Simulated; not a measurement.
# Al2Ho2, PBE: a self-consistent calculation at fixed positions

Program: an electronic-structure code (development build), plane waves with its own PAW datasets. The cell is a known structure type with other elements put in, at an estimated volume. It was generated, and needn't be a real material.

## Input

Lengths are in Å, energies in eV and positions fractional. Keys for the starting density, mixing and convergence are left out.

```yaml
crystal:
  lattice:
    - [2.57123147, 5.14246295, 2.57123147]
    - [2.57123147, 0.0, 2.57123147]
    - [-2.57123147, 0.0, 2.57123147]
  atoms:
    - { symbol: Al, position: [0.0, 0.0, 0.0] }
    - { symbol: Al, position: [0.5, 0.0, 0.5] }
    - { symbol: Ho, position: [0.0, 0.5, 0.5], spin: 4.0 }
    - { symbol: Ho, position: [0.5, 0.5, 0.0], spin: -4.0 }
kpoints:
  mp_grid: { grid: [4, 6, 5], shift: [0.5, 0.5, 0.5] }
magnetization:
  spin_polarized: true
scf:
  occupations: { method: fermi_dirac }
hamiltonian:
  pseudopotentials: { kind: paw }
  xc: pbe
basis:
  ecutwfc: 420
```

## Result

- Free energy: -23708.5857 eV per cell, -5927.1464 eV per atom (its zero depends on the PAW datasets)
- Energy extrapolated to zero smearing: -23708.4754 eV per cell
- Valence electrons: 48
- k-points at the start of the run: 60 (the crystal's symmetry wasn't imposed)
- Spin: collinear
- Total spin moment of the cell: about 0.0 μB

Electrons near each atom are the smooth valence density's integral over a sphere (radii in Å: Al 1.40, Ho 1.40). The spheres may overlap, only waves up to 11 Å⁻¹ are summed, and the values aren't ionic charges. The spin moments are the program's own, from other spheres that don't overlap.

| Atom | Electrons | Spin moment, μB |
|---|---|---|
| Al 1 | 2.67 | 0.00 |
| Al 2 | 2.67 | 0.00 |
| Ho 3 | 19.40 | 3.80 |
| Ho 4 | 19.40 | -3.80 |

Long-wave Fourier components of the smooth valence density, as its integral over the cell times exp(-iG·r), in electrons:

| h k l | d, Å | Re | Im |
|---|---|---|---|
| 0 1 0 | 2.969 | -25.8 | 0.00 |
| 1 0 1 | 2.969 | -25.8 | 0.00 |
| 1 0 -1 | 2.969 | -25.8 | 0.00 |
| 2 1 0 | 2.969 | -25.8 | 0.00 |
| 2 0 0 | 2.571 | 24.1 | 0.00 |
| 1 1 1 | 2.571 | 24.1 | 0.00 |
| 1 1 -1 | 2.571 | 24.1 | 0.00 |
| 1 -1 1 | 1.818 | 16.1 | 0.00 |
| 1 -1 -1 | 1.818 | 16.1 | 0.00 |
| 3 1 1 | 1.818 | 16.1 | 0.00 |
| 3 1 -1 | 1.818 | 16.1 | 0.00 |
| 0 0 2 | 1.818 | 16.1 | 0.00 |
| 2 2 0 | 1.818 | 16.1 | 0.00 |
| 2 -1 0 | 1.550 | -12.9 | 0.00 |

This state isn't known to be the ground state. An open f shell has many self-consistent states, and a run often ends in a higher one.
